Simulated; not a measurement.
# Cs2CoF6Eu, a composed functional: a self-consistent calculation at fixed positions

Program: an electronic-structure code (development build), plane waves with its own PAW datasets. The cell is a known structure type with other elements put in, then strained and with its atoms displaced. It was generated, and needn't be a real material.

## Input

Lengths are in Å, energies in eV and positions fractional. Keys for the starting density, mixing and convergence are left out.

```yaml
crystal:
  lattice:
    - [-0.003158, 4.344703, 4.401062]
    - [4.37366, 0.024813, 4.373091]
    - [4.435423, 4.378494, -0.036949]
  atoms:
    - { symbol: Cs, position: [0.288628, 0.252387, 0.202829] }
    - { symbol: Cs, position: [0.744822, 0.712526, 0.790226] }
    - { symbol: Co, position: [0.058886, 0.986023, 0.998113] }
    - { symbol: F, position: [0.739983, 0.205085, 0.292854] }
    - { symbol: F, position: [0.240227, 0.711662, 0.25104] }
    - { symbol: F, position: [0.18664, 0.748883, 0.803476] }
    - { symbol: F, position: [0.799721, 0.218309, 0.757071] }
    - { symbol: F, position: [0.208317, 0.235814, 0.749838] }
    - { symbol: F, position: [0.773177, 0.786666, 0.226951] }
    - { symbol: Eu, position: [0.497616, 0.476418, 0.479231] }
kpoints:
  mp_grid: { grid: [4, 4, 4], shift: [0.5, 0.5, 0.0] }
magnetization:
  spin_polarized: false
scf:
  occupations: { method: fermi_dirac, width: 0.1019 }
  lower_state_search: "off"
hamiltonian:
  pseudopotentials: { kind: paw }
  xc: { exchange: pbe, correlation: lda }
basis:
  ecutwfc: 420
```

## Result

- Free energy: -30370.7414 eV per cell, -3037.0741 eV per atom (its zero depends on the PAW datasets)
- Energy extrapolated to zero smearing: -30370.4447 eV per cell
- Valence electrons: 94
- k-points at the start of the run: 32
- Spin: not polarised

Electrons near each atom are the smooth valence density's integral over a sphere (radii in Å: Cs 1.40, Co 1.39, F 0.96, Eu 1.40). The spheres may overlap, only waves up to 11 Å⁻¹ are summed, and the values aren't ionic charges.

| Atom | Electrons |
|---|---|
| Cs 1 | 6.75 |
| Cs 2 | 6.74 |
| Co 3 | 16.91 |
| F 4 | 6.78 |
| F 5 | 6.79 |
| F 6 | 6.73 |
| F 7 | 6.71 |
| F 8 | 6.79 |
| F 9 | 6.71 |
| Eu 10 | 15.01 |

Long-wave Fourier components of the smooth valence density, as its integral over the cell times exp(-iG·r), in electrons:

| h k l | d, Å | Re | Im |
|---|---|---|---|
| 0 0 1 | 5.116 | 6.56 | -1.50 |
| 1 0 0 | 5.064 | 6.22 | -5.01 |
| 1 1 1 | 5.060 | 8.26 | -7.23 |
| 0 1 0 | 5.021 | 3.90 | -0.73 |
| 0 1 1 | 4.405 | 29.0 | 7.99 |
| 1 1 0 | 4.405 | 28.5 | 3.93 |
| 1 0 1 | 4.349 | 28.4 | 0.21 |
| 1 0 -1 | 3.138 | 18.5 | -13.3 |
| 1 1 2 | 3.116 | 16.7 | 4.70 |
| 0 1 -1 | 3.098 | 17.0 | 5.36 |
| 1 2 1 | 3.092 | 17.3 | 3.63 |
| 2 1 1 | 3.092 | 16.4 | -2.30 |
| 1 -1 0 | 3.075 | 17.5 | -4.00 |
| 0 1 2 | 2.675 | 0.36 | -1.46 |

This state isn't known to be the ground state.
